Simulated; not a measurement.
# Cs2Zn2P2F2, a composed functional +U: a self-consistent calculation at fixed positions

Program: an electronic-structure code (development build), plane waves with its own PAW datasets. The cell is a known structure type with other elements put in, then strained and with its atoms displaced. It was generated, and needn't be a real material.

## Input

Lengths are in Å, energies in eV and positions fractional. Keys for the starting density, mixing and convergence are left out.

```yaml
crystal:
  lattice:
    - [4.499019, 0.017394, -0.041715]
    - [0.017394, 4.352143, -0.048774]
    - [-0.09492, -0.110982, 9.625385]
  atoms:
    - { symbol: Cs, position: [0.246343, 0.25407, 0.33686] }
    - { symbol: Cs, position: [0.75532, 0.734352, 0.672147] }
    - { symbol: Zn, position: [0.260751, 0.73833, 0.997984] }
    - { symbol: Zn, position: [0.75775, 0.243006, 0.003618] }
    - { symbol: P, position: [0.767146, 0.744205, 0.154169] }
    - { symbol: P, position: [0.252391, 0.250928, 0.853885] }
    - { symbol: F, position: [0.233846, 0.743991, 0.49459] }
    - { symbol: F, position: [0.758207, 0.244485, 0.506737] }
kpoints:
  mp_grid: { grid: [4, 4, 2], shift: [0.0, 0.5, 0.5] }
magnetization:
  spin_polarized: false
scf:
  occupations: { method: fermi_dirac, width: 0.0472 }
  lower_state_search: "off"
hamiltonian:
  pseudopotentials: { kind: paw }
  xc: { exchange: slater, correlation: pbe }
  hubbard:
    projectors: all-electron-ortho-atomic
    sites: [{ species: Zn, l: d, u_eff: 8.46 }]
basis:
  ecutwfc: 420
```

## Result

- Free energy: -20299.8148 eV per cell, -2537.4768 eV per atom (its zero depends on the PAW datasets)
- Energy extrapolated to zero smearing: -20299.7851 eV per cell
- Valence electrons: 66
- k-points at the start of the run: 16
- Spin: not polarised

Electrons near each atom are the smooth valence density's integral over a sphere (radii in Å: Cs 1.40, Zn 1.40, P 1.39, F 0.96). The spheres may overlap, only waves up to 11 Å⁻¹ are summed, and the values aren't ionic charges.

| Atom | Electrons |
|---|---|
| Cs 1 | 6.67 |
| Cs 2 | 6.67 |
| Zn 3 | 11.09 |
| Zn 4 | 11.08 |
| P 5 | 4.04 |
| P 6 | 4.09 |
| F 7 | 6.59 |
| F 8 | 6.59 |

Eigenvalues of the Hubbard occupation matrices (for one spin):

- Zn 3 3d: 1.00 1.00 1.00 1.00 1.00
- Zn 4 3d: 1.00 1.00 1.00 1.00 1.00

Long-wave Fourier components of the smooth valence density, as its integral over the cell times exp(-iG·r), in electrons:

| h k l | d, Å | Re | Im |
|---|---|---|---|
| 0 0 1 | 9.622 | 6.41 | 0.03 |
| 0 0 2 | 4.811 | 25.6 | 0.13 |
| 1 0 0 | 4.498 | 1.38 | 0.01 |
| 0 1 0 | 4.351 | -1.06 | -0.06 |
| 1 0 -1 | 4.105 | 2.97 | 0.36 |
| 1 0 1 | 4.046 | -5.15 | -0.16 |
| 0 1 -1 | 3.999 | 3.61 | 0.35 |
| 0 1 1 | 3.931 | -3.68 | -0.13 |
| 1 0 -2 | 3.317 | -11.0 | -0.23 |
| 0 1 -2 | 3.264 | -8.22 | -0.70 |
| 1 0 2 | 3.255 | 11.7 | -0.77 |
| 0 0 3 | 3.207 | 9.05 | -0.41 |
| 0 1 2 | 3.191 | 7.79 | -0.32 |
| 1 1 0 | 3.139 | 18.2 | 0.67 |

This state isn't known to be the ground state.
